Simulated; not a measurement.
# Ge2Ag2La2, PBE: a self-consistent calculation at fixed positions

Program: an electronic-structure code (development build), plane waves with its own PAW datasets. The cell is strained, with displaced atoms. It was generated, and needn't be a real material.

## Input

Lengths are in Å, energies in eV and positions fractional. Keys for the starting density, mixing and convergence are left out.

```yaml
crystal:
  lattice:
    - [2.230837, 3.980399, -0.005092]
    - [-2.338095, 4.042325, 0.008877]
    - [-0.024199, 0.003786, 8.105478]
  atoms:
    - { symbol: Ge, position: [0.36246, 0.30876, 0.47038] }
    - { symbol: Ge, position: [0.666897, 0.641912, 0.949948] }
    - { symbol: Ag, position: [0.304712, 0.305598, 0.008053] }
    - { symbol: Ag, position: [0.680123, 0.628723, 0.492899] }
    - { symbol: La, position: [0.982382, 0.995724, 0.251137] }
    - { symbol: La, position: [0.001508, 0.026694, 0.750269] }
kpoints:
  mp_grid: { grid: [5, 5, 3], shift: [0.5, 0.0, 0.5] }
magnetization:
  spin_polarized: false
scf:
  occupations: { method: fermi_dirac, width: 0.0437 }
  lower_state_search: "off"
hamiltonian:
  pseudopotentials: { kind: paw }
  xc: pbe
basis:
  ecutwfc: 420
```

## Result

- Free energy: -36274.8256 eV per cell, -6045.8043 eV per atom (its zero depends on the PAW datasets)
- Energy extrapolated to zero smearing: -36274.8238 eV per cell
- Valence electrons: 88
- k-points at the start of the run: 38
- Spin: not polarised

Electrons near each atom are the smooth valence density's integral over a sphere (radii in Å: Ge 1.40, Ag 1.40, La 1.40). The spheres may overlap, only waves up to 11 Å⁻¹ are summed, and the values aren't ionic charges.

| Atom | Electrons |
|---|---|
| Ge 1 | 12.99 |
| Ge 2 | 12.99 |
| Ag 3 | 18.16 |
| Ag 4 | 18.19 |
| La 5 | 8.16 |
| La 6 | 8.19 |

Long-wave Fourier components of the smooth valence density, as the integral over the cell of the density times exp(-iG·r), in electrons:

| h k l | d, Å | Re | Im |
|---|---|---|---|
| 0 0 1 | 8.105 | -0.47 | -0.05 |
| 0 0 2 | 4.053 | 37.4 | 10.7 |
| 0 1 0 | 4.016 | -14.8 | -5.85 |
| 1 1 0 | 4.010 | -14.6 | -5.23 |
| 1 0 0 | 3.924 | -12.5 | 1.23 |
| 0 1 1 | 3.607 | -1.36 | -6.59 |
| 1 1 1 | 3.595 | 1.92 | 3.97 |
| 1 1 -1 | 3.593 | -10.9 | 2.94 |
| 0 1 -1 | 3.590 | 5.98 | -5.03 |
| 1 0 -1 | 3.538 | 6.82 | -9.43 |
| 1 0 1 | 3.525 | -0.92 | -9.03 |
| 0 1 2 | 2.861 | -30.7 | -9.36 |
| 1 1 2 | 2.852 | -23.8 | -5.79 |
| 1 1 -2 | 2.849 | -31.6 | 0.17 |

This state isn't known to be the ground state.
